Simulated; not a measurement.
# Rh2YSi2, PBEsol: a self-consistent calculation at fixed positions

Program: an electronic-structure code (development build), plane waves with its own PAW datasets. The cell is strained, with displaced atoms. It was generated, and needn't be a real material.

## Input

Lengths are in Å, energies in eV and positions fractional. Keys for the starting density, mixing and convergence are left out.

```yaml
crystal:
  lattice:
    - [0.013278, 3.991148, -0.068264]
    - [4.054215, 0.013278, -0.030452]
    - [2.071215, 2.086207, -4.970378]
  atoms:
    - { symbol: Rh, position: [0.756206, 0.280206, 0.490597] }
    - { symbol: Rh, position: [0.250297, 0.695476, 0.528777] }
    - { symbol: "Y", position: [0.010229, 0.013089, 0.008279] }
    - { symbol: Si, position: [0.392738, 0.38151, 0.236101] }
    - { symbol: Si, position: [0.643213, 0.640304, 0.746024] }
kpoints:
  mp_grid: { grid: [5, 5, 4], shift: [0.5, 0.5, 0.5] }
magnetization:
  spin_polarized: false
scf:
  occupations: { method: fermi_dirac }
  lower_state_search: "off"
hamiltonian:
  pseudopotentials: { kind: paw }
  xc: pbesol
basis:
  ecutwfc: 420
```

## Result

- Free energy: -17720.9007 eV per cell, -3544.1801 eV per atom (its zero depends on the PAW datasets)
- Energy extrapolated to zero smearing: -17720.8603 eV per cell
- Valence electrons: 53
- k-points at the start of the run: 50
- Spin: not polarised

Electrons near each atom are the smooth valence density's integral over a sphere (radii in Å: Rh 1.40, Y 1.40, Si 1.40). The spheres may overlap, only waves up to 11 Å⁻¹ are summed, and the values aren't ionic charges.

| Atom | Electrons |
|---|---|
| Rh 1 | 16.68 |
| Rh 2 | 16.71 |
| Y 3 | 8.92 |
| Si 4 | 3.89 |
| Si 5 | 4.13 |

Long-wave Fourier components of the smooth valence density, as its integral over the cell times exp(-iG·r), in electrons:

| h k l | d, Å | Re | Im |
|---|---|---|---|
| 0 0 1 | 4.918 | -19.9 | 1.32 |
| 0 1 1 | 3.768 | 7.52 | -0.81 |
| 1 0 1 | 3.742 | 6.47 | -0.82 |
| 0 1 0 | 3.728 | -2.51 | -0.89 |
| 1 0 0 | 3.654 | 4.50 | -0.15 |
| 1 1 1 | 2.852 | -13.6 | -1.12 |
| 1 -1 0 | 2.835 | -13.0 | 1.92 |
| 1 0 2 | 2.577 | 1.03 | -0.15 |
| 0 1 2 | 2.568 | 4.56 | -0.74 |
| 0 1 -1 | 2.531 | 11.8 | 0.71 |
| 1 1 2 | 2.506 | 22.0 | -2.19 |
| 1 0 -1 | 2.492 | 2.31 | -0.28 |
| 1 -1 1 | 2.471 | 20.3 | -2.72 |
| 0 0 2 | 2.459 | 19.8 | -2.62 |

This state isn't known to be the ground state.
